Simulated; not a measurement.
# Se2Tm2, PBE: a self-consistent calculation at fixed positions

Program: an electronic-structure code (development build), plane waves with its own PAW datasets. The cell is strained, with displaced atoms. It was generated, and needn't be a real material.

## Input

Lengths are in Å, energies in eV and positions fractional. Keys for the starting density, mixing and convergence are left out.

```yaml
crystal:
  lattice:
    - [-2.926063, 5.831584, 2.894894]
    - [2.931087, 0.000338, 2.899242]
    - [2.932408, 2.919456, -0.000983]
  atoms:
    - { symbol: Se, position: [0.979972, 0.098728, 0.913662] }
    - { symbol: Se, position: [0.522976, 0.52103, 0.979105] }
    - { symbol: Tm, position: [0.25373, 0.794663, 0.435836] }
    - { symbol: Tm, position: [0.7364, 0.216019, 0.543187] }
kpoints:
  mp_grid: { grid: [3, 5, 5], shift: [0.5, 0.0, 0.5] }
magnetization:
  spin_polarized: false
scf:
  occupations: { method: fermi_dirac }
  lower_state_search: "off"
hamiltonian:
  pseudopotentials: { kind: paw }
  xc: pbe
basis:
  ecutwfc: 420
```

## Result

- Free energy: -36768.1260 eV per cell, -9192.0315 eV per atom (its zero depends on the PAW datasets)
- Energy extrapolated to zero smearing: -36767.7753 eV per cell
- Valence electrons: 78
- k-points at the start of the run: 38
- Spin: not polarised

Electrons near each atom are the smooth valence density's integral over a sphere (radii in Å: Se 1.40, Tm 1.40). The spheres may overlap, only waves up to 11 Å⁻¹ are summed, and the values aren't ionic charges.

| Atom | Electrons |
|---|---|
| Se 1 | 15.21 |
| Se 2 | 15.25 |
| Tm 3 | 20.87 |
| Tm 4 | 21.06 |

Long-wave Fourier components of the smooth valence density, as the integral over the cell of the density times exp(-iG·r), in electrons:

| h k l | d, Å | Re | Im |
|---|---|---|---|
| 1 0 0 | 6.727 | -2.22 | 3.93 |
| 0 1 1 | 3.531 | 3.08 | -0.80 |
| 1 0 1 | 3.520 | -12.2 | 6.71 |
| 0 1 0 | 3.502 | 6.27 | -5.72 |
| 0 0 1 | 3.369 | -9.98 | 5.56 |
| 1 1 1 | 3.367 | -10.2 | -3.27 |
| 1 -1 0 | 3.367 | -12.6 | 5.73 |
| 2 0 0 | 3.363 | -10.7 | -2.50 |
| 1 -1 -1 | 2.930 | 52.1 | 0.60 |
| 2 0 1 | 2.917 | 48.2 | 9.86 |
| 1 1 0 | 2.899 | 49.3 | -8.06 |
| 2 -1 0 | 2.681 | -7.57 | 8.94 |
| 1 0 -1 | 2.675 | 10.8 | -1.75 |
| 2 1 1 | 2.669 | 0.81 | 4.70 |

This state isn't known to be the ground state. Spin polarisation was switched off, and a magnetic state may lie much lower.
